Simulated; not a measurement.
# K4Zr2, PBE: a self-consistent calculation at fixed positions

Program: an electronic-structure code (development build), plane waves with its own PAW datasets. The cell is strained, with displaced atoms. It was generated, and needn't be a real material.

## Input

Lengths are in Å, energies in eV and positions fractional. Keys for the starting density, mixing and convergence are left out.

```yaml
crystal:
  lattice:
    - [3.084453, 5.526068, -0.038256]
    - [3.242811, -5.617589, -0.035983]
    - [0.078289, 0.001386, -6.888646]
  atoms:
    - { symbol: K, position: [0.634432, 0.266292, 0.781824] }
    - { symbol: K, position: [0.344923, 0.682564, 0.280889] }
    - { symbol: Zr, position: [0.248173, 0.635203, 0.69754] }
    - { symbol: Zr, position: [0.702235, 0.306579, 0.212259] }
    - { symbol: K, position: [0.984782, 0.942651, 0.043187] }
    - { symbol: K, position: [0.037777, 0.995474, 0.515912] }
kpoints:
  mp_grid: { grid: [4, 3, 3], shift: [0.0, 0.0, 0.0] }
magnetization:
  spin_polarized: false
scf:
  occupations: { method: fermi_dirac }
  lower_state_search: "off"
hamiltonian:
  pseudopotentials: { kind: paw }
  xc: pbe
basis:
  ecutwfc: 420
```

## Result

- Free energy: -14509.5406 eV per cell, -2418.2568 eV per atom (its zero depends on the PAW datasets)
- Energy extrapolated to zero smearing: -14509.3210 eV per cell
- Valence electrons: 60
- k-points at the start of the run: 19
- Spin: not polarised

Electrons near each atom are the smooth valence density's integral over a sphere (radii in Å: K 1.40, Zr 1.40). The spheres may overlap, only waves up to 11 Å⁻¹ are summed, and the values aren't ionic charges.

| Atom | Electrons |
|---|---|
| K 1 | 7.91 |
| K 2 | 7.92 |
| Zr 3 | 9.83 |
| Zr 4 | 9.81 |
| K 5 | 7.86 |
| K 6 | 7.87 |

Long-wave Fourier components of the smooth valence density, as its integral over the cell times exp(-iG·r), in electrons:

| h k l | d, Å | Re | Im |
|---|---|---|---|
| 0 0 1 | 6.887 | -1.13 | -1.58 |
| 1 -1 0 | 5.570 | -9.46 | -2.57 |
| 0 1 0 | 5.569 | 0.72 | 0.39 |
| 1 0 0 | 5.433 | 2.70 | -1.99 |
| 0 1 1 | 4.373 | 0.31 | -5.52 |
| 1 -1 1 | 4.333 | 0.11 | -6.40 |
| 1 -1 -1 | 4.329 | 0.06 | -3.21 |
| 1 0 1 | 4.308 | 4.74 | 9.15 |
| 0 1 -1 | 4.289 | 1.33 | -2.78 |
| 1 0 -1 | 4.224 | -6.19 | 7.68 |
| 0 0 2 | 3.444 | -10.9 | -6.97 |
| 1 -2 0 | 3.243 | 30.6 | -9.64 |
| 2 -1 0 | 3.163 | 29.2 | -2.54 |
| 1 1 0 | 3.162 | 29.9 | 7.16 |

This state isn't known to be the ground state.
